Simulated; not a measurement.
# Cu3P2O8, a composed functional: a self-consistent calculation at fixed positions

Program: an electronic-structure code (development build), plane waves with its own PAW datasets. The cell is strained, with displaced atoms. It was generated, and needn't be a real material.

## Input

Lengths are in Å, energies in eV and positions fractional. Keys for the starting density, mixing and convergence are left out.

```yaml
crystal:
  lattice:
    - [4.813056, 0.032477, 0.06847]
    - [1.950652, 4.792725, -0.06553]
    - [0.416866, 1.722777, 5.820849]
  atoms:
    - { symbol: Cu, position: [0.019243, 0.006003, 0.988118] }
    - { symbol: Cu, position: [0.274514, 0.272202, 0.289864] }
    - { symbol: Cu, position: [0.738805, 0.763061, 0.714934] }
    - { symbol: P, position: [0.326889, 0.358575, 0.757528] }
    - { symbol: P, position: [0.650948, 0.646024, 0.247496] }
    - { symbol: O, position: [0.855851, 0.322998, 0.343774] }
    - { symbol: O, position: [0.148714, 0.645613, 0.676198] }
    - { symbol: O, position: [0.378274, 0.658301, 0.170443] }
    - { symbol: O, position: [0.661862, 0.343582, 0.823452] }
    - { symbol: O, position: [0.213206, 0.255506, 0.987959] }
    - { symbol: O, position: [0.783612, 0.755269, 0.994691] }
    - { symbol: O, position: [0.36102, 0.152525, 0.651614] }
    - { symbol: O, position: [0.614763, 0.837285, 0.364177] }
kpoints:
  mp_grid: { grid: [4, 4, 3], shift: [0.0, 0.0, 0.5] }
magnetization:
  spin_polarized: false
scf:
  occupations: { method: fermi_dirac, width: 0.0154 }
  lower_state_search: "off"
hamiltonian:
  pseudopotentials: { kind: paw }
  xc: { exchange: slater, correlation: pbe }
basis:
  ecutwfc: 420
```

## Result

- Free energy: -25365.6239 eV per cell, -1951.2018 eV per atom (its zero depends on the PAW datasets)
- Energy extrapolated to zero smearing: -25365.6195 eV per cell
- Valence electrons: 115
- k-points at the start of the run: 26
- Spin: not polarised

Electrons near each atom are the smooth valence density's integral over a sphere (radii in Å: Cu 1.40, P 1.39, O 0.95). The spheres may overlap, only waves up to 11 Å⁻¹ are summed, and the values aren't ionic charges.

| Atom | Electrons |
|---|---|
| Cu 1 | 18.86 |
| Cu 2 | 18.77 |
| Cu 3 | 19.38 |
| P 4 | 11.68 |
| P 5 | 11.35 |
| O 6 | 5.78 |
| O 7 | 6.06 |
| O 8 | 5.99 |
| O 9 | 5.67 |
| O 10 | 5.95 |
| O 11 | 5.84 |
| O 12 | 6.08 |
| O 13 | 6.09 |

Long-wave Fourier components of the smooth valence density, as its integral over the cell times exp(-iG·r), in electrons:

| h k l | d, Å | Re | Im |
|---|---|---|---|
| 0 0 1 | 5.847 | 13.2 | 2.80 |
| 0 1 0 | 4.610 | 6.31 | -0.86 |
| 1 0 0 | 4.445 | 4.49 | -1.83 |
| 0 1 1 | 4.201 | -7.12 | 4.24 |
| 1 1 0 | 4.049 | -23.5 | 0.28 |
| 1 1 1 | 3.714 | 11.3 | -4.04 |
| 1 0 -1 | 3.581 | 36.8 | -5.46 |
| 1 0 1 | 3.498 | -3.86 | 2.29 |
| 0 1 -1 | 3.228 | 31.3 | -3.47 |
| 1 1 -1 | 3.042 | 28.2 | -1.65 |
| 0 0 2 | 2.923 | -17.0 | 4.45 |
| 0 1 2 | 2.831 | 38.4 | 0.20 |
| 1 -1 0 | 2.728 | 42.7 | 2.74 |
| 1 -1 -1 | 2.653 | 5.71 | -2.24 |

This state isn't known to be the ground state.
